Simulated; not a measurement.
# F8Be6Sr2, a composed functional: a self-consistent calculation at fixed positions

Program: an electronic-structure code (development build), plane waves with its own PAW datasets. The cell is a known structure type with other elements put in, at an estimated volume, with no exact symmetry. It was generated, and needn't be a real material.

## Input

Lengths are in Å, energies in eV and positions fractional. Keys for the starting density, mixing and convergence are left out.

```yaml
crystal:
  lattice:
    - [4.83124593, 0.0781732, -0.02832417]
    - [-2.34792325, 4.06666838, -0.01346435]
    - [-0.05503206, -0.06197958, 9.09233924]
  atoms:
    - { symbol: F, position: [0.660559, 0.324749, 0.249842] }
    - { symbol: F, position: [0.345075, 0.66501, 0.75942] }
    - { symbol: Be, position: [0.014373, 0.99116, 0.001909] }
    - { symbol: Be, position: [0.001066, 0.999501, 0.486538] }
    - { symbol: F, position: [0.66983, 0.007542, 0.005736] }
    - { symbol: F, position: [0.342626, 0.31114, 0.497977] }
    - { symbol: F, position: [0.973307, 0.666059, 0.999423] }
    - { symbol: F, position: [0.664152, 0.033484, 0.501941] }
    - { symbol: F, position: [0.316336, 0.341028, 0.986079] }
    - { symbol: F, position: [0.003592, 0.657449, 0.50004] }
    - { symbol: Sr, position: [0.318498, 0.631925, 0.253742] }
    - { symbol: Sr, position: [0.672701, 0.331898, 0.744381] }
    - { symbol: Be, position: [0.305241, 0.646817, 0.574466] }
    - { symbol: Be, position: [0.321496, 0.644312, 0.920965] }
    - { symbol: Be, position: [0.675192, 0.331182, 0.072832] }
    - { symbol: Be, position: [0.681971, 0.307911, 0.434242] }
kpoints:
  mp_grid: { grid: [4, 5, 2], shift: [0.0, 0.5, 0.0] }
magnetization:
  spin_polarized: false
scf:
  occupations: { method: methfessel_paxton, width: 0.0515 }
  lower_state_search: "off"
hamiltonian:
  pseudopotentials: { kind: paw }
  xc: { exchange: { pbe: 0.39, rpbe: 0.61 }, correlation: pbe }
basis:
  ecutwfc: 420
```

## Result

- Free energy: -14129.1464 eV per cell, -883.0716 eV per atom (its zero depends on the PAW datasets)
- Energy extrapolated to zero smearing: -14129.1463 eV per cell
- Valence electrons: 88
- k-points at the start of the run: 22
- Spin: not polarised

Electrons near each atom are the smooth valence density's integral over a sphere (radii in Å: F 0.96, Be 1.31, Sr 1.40). The spheres may overlap, only waves up to 11 Å⁻¹ are summed, and the values aren't ionic charges.

| Atom | Electrons |
|---|---|
| F 1 | 6.79 |
| F 2 | 6.83 |
| Be 3 | 4.59 |
| Be 4 | 3.64 |
| F 5 | 6.80 |
| F 6 | 6.82 |
| F 7 | 6.86 |
| F 8 | 6.88 |
| F 9 | 6.85 |
| F 10 | 6.84 |
| Sr 11 | 8.17 |
| Sr 12 | 8.18 |
| Be 13 | 3.18 |
| Be 14 | 4.50 |
| Be 15 | 3.72 |
| Be 16 | 4.92 |

Long-wave Fourier components of the smooth valence density, as its integral over the cell times exp(-iG·r), in electrons:

| h k l | d, Å | Re | Im |
|---|---|---|---|
| 0 0 1 | 9.091 | -0.22 | 0.31 |
| 0 0 2 | 4.546 | 15.4 | 1.37 |
| 1 0 0 | 4.223 | -11.2 | 0.56 |
| 1 -1 0 | 4.104 | -12.1 | -0.40 |
| 0 1 0 | 4.104 | -12.5 | -3.15 |
| 1 0 -1 | 3.855 | -0.29 | 0.90 |
| 1 0 1 | 3.805 | 1.90 | -0.37 |
| 0 1 -1 | 3.759 | 1.19 | 2.06 |
| 1 -1 -1 | 3.745 | 3.47 | 2.12 |
| 1 -1 1 | 3.736 | 1.13 | 2.27 |
| 0 1 1 | 3.722 | -2.32 | 2.21 |
| 1 0 -2 | 3.120 | 8.24 | 1.12 |
| 1 0 2 | 3.068 | 13.0 | 0.36 |
| 0 1 -2 | 3.066 | 11.2 | 0.30 |

This state isn't known to be the ground state.
